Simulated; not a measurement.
# La4Co4O6Se4, PBE: a self-consistent calculation at fixed positions

Program: an electronic-structure code (development build), plane waves with its own PAW datasets. The cell matches entry 4103720 of the Crystallography Open Database, at 1.042 times its volume per atom.

## Input

Lengths are in Å, energies in eV and positions fractional. Keys for the starting density, mixing and convergence are left out.

```yaml
crystal:
  lattice:
    - [0.0, 4.11769889, 0.0]
    - [2.05884945, -2.05884945, 9.32058082]
    - [-4.11769889, 0.0, 18.64116164]
  atoms:
    - { symbol: La, position: [0.34172, 0.68344, 0.34172] }
    - { symbol: La, position: [0.84172, 0.68344, 0.84172] }
    - { symbol: La, position: [0.15828, 0.31656, 0.15828] }
    - { symbol: La, position: [0.65828, 0.31656, 0.65828] }
    - { symbol: Co, position: [0.25, 0.5, 0.75], spin: 3.0 }
    - { symbol: Co, position: [0.75, 0.5, 0.25], spin: 3.0 }
    - { symbol: Co, position: [0.0, 0.0, 0.5], spin: 3.0 }
    - { symbol: Co, position: [0.5, 0.0, 0.0], spin: 3.0 }
    - { symbol: O, position: [0.375, 0.75, 0.875] }
    - { symbol: O, position: [0.875, 0.75, 0.375] }
    - { symbol: O, position: [0.125, 0.25, 0.625] }
    - { symbol: O, position: [0.625, 0.25, 0.125] }
    - { symbol: O, position: [0.25, 0.5, 0.25] }
    - { symbol: O, position: [0.75, 0.5, 0.75] }
    - { symbol: Se, position: [0.04758, 0.09516, 0.04758] }
    - { symbol: Se, position: [0.54758, 0.09516, 0.54758] }
    - { symbol: Se, position: [0.45242, 0.90484, 0.45242] }
    - { symbol: Se, position: [0.95242, 0.90484, 0.95242] }
kpoints:
  mp_grid: { grid: [5, 5, 3], shift: [0.0, 0.5, 0.5] }
magnetization:
  spin_polarized: true
scf:
  occupations: { method: fermi_dirac }
hamiltonian:
  pseudopotentials: { kind: paw }
  xc: pbe
basis:
  ecutwfc: 420
```

## Result

- Free energy: -70804.4740 eV per cell, -3933.5819 eV per atom (its zero depends on the PAW datasets)
- Energy extrapolated to zero smearing: -70804.3526 eV per cell
- Valence electrons: 212
- k-points at the start of the run: 38 (the crystal's symmetry wasn't imposed)
- Spin: collinear

Electrons near each atom are the smooth valence density's integral over a sphere (radii in Å: La 1.40, Co 1.39, O 0.95, Se 1.40). The spheres may overlap, only waves up to 11 Å⁻¹ are summed, and the values aren't ionic charges. The spin moments are the program's own, from other spheres that don't overlap.

| Atom | Electrons | Spin moment, μB |
|---|---|---|
| La 1 | 8.18 | 0.02 |
| La 2 | 8.18 | 0.02 |
| La 3 | 8.18 | 0.02 |
| La 4 | 8.18 | 0.02 |
| Co 5 | 16.32 | 2.29 |
| Co 6 | 16.32 | 2.29 |
| Co 7 | 16.31 | 2.29 |
| Co 8 | 16.31 | 2.29 |
| O 9 | 5.68 | 0.02 |
| O 10 | 5.68 | 0.02 |
| O 11 | 5.68 | 0.02 |
| O 12 | 5.68 | 0.02 |
| O 13 | 5.60 | 0.34 |
| O 14 | 5.60 | 0.34 |
| Se 15 | 15.11 | 0.20 |
| Se 16 | 15.11 | 0.20 |
| Se 17 | 15.11 | 0.20 |
| Se 18 | 15.11 | 0.20 |

Long-wave Fourier components of the smooth valence density, as its integral over the cell times exp(-iG·r), in electrons:

| h k l | d, Å | Re | Im |
|---|---|---|---|
| 0 1 2 | 9.321 | 50.0 | 0.00 |
| 0 2 4 | 4.660 | 49.1 | 0.00 |
| 0 1 0 | 4.021 | 22.3 | 0.00 |
| 0 0 2 | 4.021 | 22.3 | 0.00 |
| 1 -1 -1 | 4.021 | 22.3 | 0.00 |
| 1 0 1 | 4.021 | 22.3 | 0.00 |
| 0 2 2 | 3.432 | -1.30 | 0.00 |
| 0 1 4 | 3.432 | -1.30 | 0.00 |
| 1 -2 -3 | 3.432 | -1.30 | 0.00 |
| 1 1 3 | 3.432 | -1.30 | 0.00 |
| 0 3 6 | 3.107 | 14.6 | 0.00 |
| 1 -1 1 | 2.912 | -0.30 | 0.00 |
| 1 0 -1 | 2.912 | -0.30 | 0.00 |
| 1 -2 -1 | 2.779 | -16.5 | 0.00 |

This state isn't known to be the ground state.
